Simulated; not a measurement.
# Se8Hg2In4S, r2SCAN: a self-consistent calculation at fixed positions

Program: an electronic-structure code (development build), plane waves with its own PAW datasets. The cell is a crystal's, with a point defect. It was generated, and needn't be a real material.

## Input

Lengths are in Å, energies in eV and positions fractional. Keys for the starting density, mixing and convergence are left out.

```yaml
crystal:
  lattice:
    - [-2.924535, 2.910982, 5.992729]
    - [5.840273, 0.005597, -0.007032]
    - [2.935729, 8.688179, -5.965394]
  atoms:
    - { symbol: Se, position: [0.310778, 0.380957, 0.046421] }
    - { symbol: Se, position: [0.829277, 0.433291, 0.542192] }
    - { symbol: Se, position: [0.146617, 0.098339, 0.423902] }
    - { symbol: Se, position: [0.650331, 0.064299, 0.928016] }
    - { symbol: Se, position: [0.089647, 0.848268, 0.814566] }
    - { symbol: Se, position: [0.594363, 0.875528, 0.316541] }
    - { symbol: Se, position: [0.418053, 0.648912, 0.694105] }
    - { symbol: Se, position: [0.938209, 0.641257, 0.21382] }
    - { symbol: Hg, position: [0.998, 0.993717, 0.990575] }
    - { symbol: Hg, position: [0.492142, 0.988602, 0.506354] }
    - { symbol: In, position: [0.118578, 0.236647, 0.637258] }
    - { symbol: In, position: [0.61345, 0.227728, 0.12795] }
    - { symbol: In, position: [0.245272, 0.481898, 0.262676] }
    - { symbol: In, position: [0.724626, 0.49539, 0.742299] }
    - { symbol: S, position: [0.629848, 0.666508, 0.927102] }
kpoints:
  mp_grid: { grid: [3, 4, 2], shift: [0.5, 0.0, 0.0] }
magnetization:
  spin_polarized: false
scf:
  occupations: { method: fermi_dirac, width: 0.028 }
  lower_state_search: "off"
hamiltonian:
  pseudopotentials: { kind: paw }
  xc: r2scan
basis:
  ecutwfc: 500
```

## Result

- Free energy: -94837.5418 eV per cell, -6322.5028 eV per atom (its zero depends on the PAW datasets)
- Energy extrapolated to zero smearing: -94837.5373 eV per cell
- Valence electrons: 226
- k-points at the start of the run: 14
- Spin: not polarised

Electrons near each atom are the smooth valence density's integral over a sphere (radii in Å: Se 1.40, Hg 1.40, In 1.40, S 1.32). The spheres may overlap, only waves up to 11 Å⁻¹ are summed, and the values aren't ionic charges.

| Atom | Electrons |
|---|---|
| Se 1 | 15.08 |
| Se 2 | 14.96 |
| Se 3 | 15.07 |
| Se 4 | 15.13 |
| Se 5 | 15.06 |
| Se 6 | 15.07 |
| Se 7 | 15.16 |
| Se 8 | 14.96 |
| Hg 9 | 18.70 |
| Hg 10 | 18.63 |
| In 11 | 11.45 |
| In 12 | 11.46 |
| In 13 | 11.46 |
| In 14 | 11.42 |
| S 15 | 5.40 |

Long-wave Fourier components of the smooth valence density, as its integral over the cell times exp(-iG·r), in electrons:

| h k l | d, Å | Re | Im |
|---|---|---|---|
| 0 0 1 | 10.418 | 1.96 | 3.57 |
| 1 0 0 | 6.587 | -2.12 | 0.75 |
| 1 0 -1 | 5.982 | 14.5 | 5.54 |
| 1 -1 -1 | 5.253 | 19.0 | -9.58 |
| 0 1 0 | 5.243 | 14.9 | -1.85 |
| 1 0 1 | 5.228 | 7.37 | 8.65 |
| 0 0 2 | 5.209 | 11.7 | -2.92 |
| 0 1 1 | 5.100 | -2.58 | -0.21 |
| 1 -1 0 | 5.097 | 5.01 | 1.76 |
| 1 0 -2 | 4.417 | 0.44 | -0.70 |
| 1 -1 -2 | 4.368 | 7.33 | -4.78 |
| 0 1 -1 | 4.355 | 9.30 | 0.86 |
| 0 1 2 | 4.119 | 22.9 | 3.45 |
| 1 -1 1 | 4.111 | 31.8 | 0.33 |

This state isn't known to be the ground state.
